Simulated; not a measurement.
# MgB2Fe2, PBE: a self-consistent calculation at fixed positions

Program: an electronic-structure code (development build), plane waves with its own PAW datasets. The cell is a known structure type with other elements put in, at an estimated volume. It was generated, and needn't be a real material.

## Input

Lengths are in Å, energies in eV and positions fractional. Keys for the starting density, mixing and convergence are left out.

```yaml
crystal:
  lattice:
    - [2.966257, 0.0, 0.0]
    - [1.483128, -5.604734, 0.0]
    - [0.0, 0.0, -2.917547]
  atoms:
    - { symbol: Mg, position: [0.0, 0.0, 0.0] }
    - { symbol: B, position: [0.22, 0.56, 0.0] }
    - { symbol: B, position: [0.78, 0.44, 0.0] }
    - { symbol: Fe, position: [0.352, 0.296, 0.5] }
    - { symbol: Fe, position: [0.648, 0.704, 0.5] }
kpoints:
  mp_grid: { grid: [6, 3, 6], shift: [0.5, 0.0, 0.0] }
magnetization:
  spin_polarized: false
scf:
  occupations: { method: fermi_dirac, width: 0.0215 }
  lower_state_search: "off"
hamiltonian:
  pseudopotentials: { kind: paw }
  xc: pbe
basis:
  ecutwfc: 420
```

## Result

- Free energy: -11197.0426 eV per cell, -2239.4085 eV per atom (its zero depends on the PAW datasets)
- Energy extrapolated to zero smearing: -11197.0374 eV per cell
- Valence electrons: 48
- k-points at the start of the run: 36
- Spin: not polarised

Electrons near each atom are the smooth valence density's integral over a sphere (radii in Å: Mg 1.40, B 1.15, Fe 1.40). The spheres may overlap, only waves up to 11 Å⁻¹ are summed, and the values aren't ionic charges.

| Atom | Electrons |
|---|---|
| Mg 1 | 9.47 |
| B 2 | 3.57 |
| B 3 | 3.57 |
| Fe 4 | 16.26 |
| Fe 5 | 16.26 |

Long-wave Fourier components of the smooth valence density, as its integral over the cell times exp(-iG·r), in electrons:

| h k l | d, Å | Re | Im |
|---|---|---|---|
| 0 1 0 | 5.605 | -3.82 | 0.00 |
| 0 0 1 | 2.917 | -12.9 | 0.00 |
| 1 0 0 | 2.868 | -5.86 | 0.00 |
| 1 1 0 | 2.868 | -5.86 | 0.00 |
| 0 2 0 | 2.802 | -9.60 | 0.00 |
| 0 1 1 | 2.588 | 10.6 | 0.00 |
| 0 1 -1 | 2.588 | 10.6 | 0.00 |
| 1 2 0 | 2.323 | 23.4 | 0.00 |
| 1 -1 0 | 2.323 | 23.4 | 0.00 |
| 1 0 1 | 2.045 | 16.2 | 0.00 |
| 1 0 -1 | 2.045 | 16.2 | 0.00 |
| 1 1 1 | 2.045 | 16.2 | 0.00 |
| 1 1 -1 | 2.045 | 16.2 | 0.00 |
| 0 2 1 | 2.021 | 20.8 | 0.00 |

This state isn't known to be the ground state.
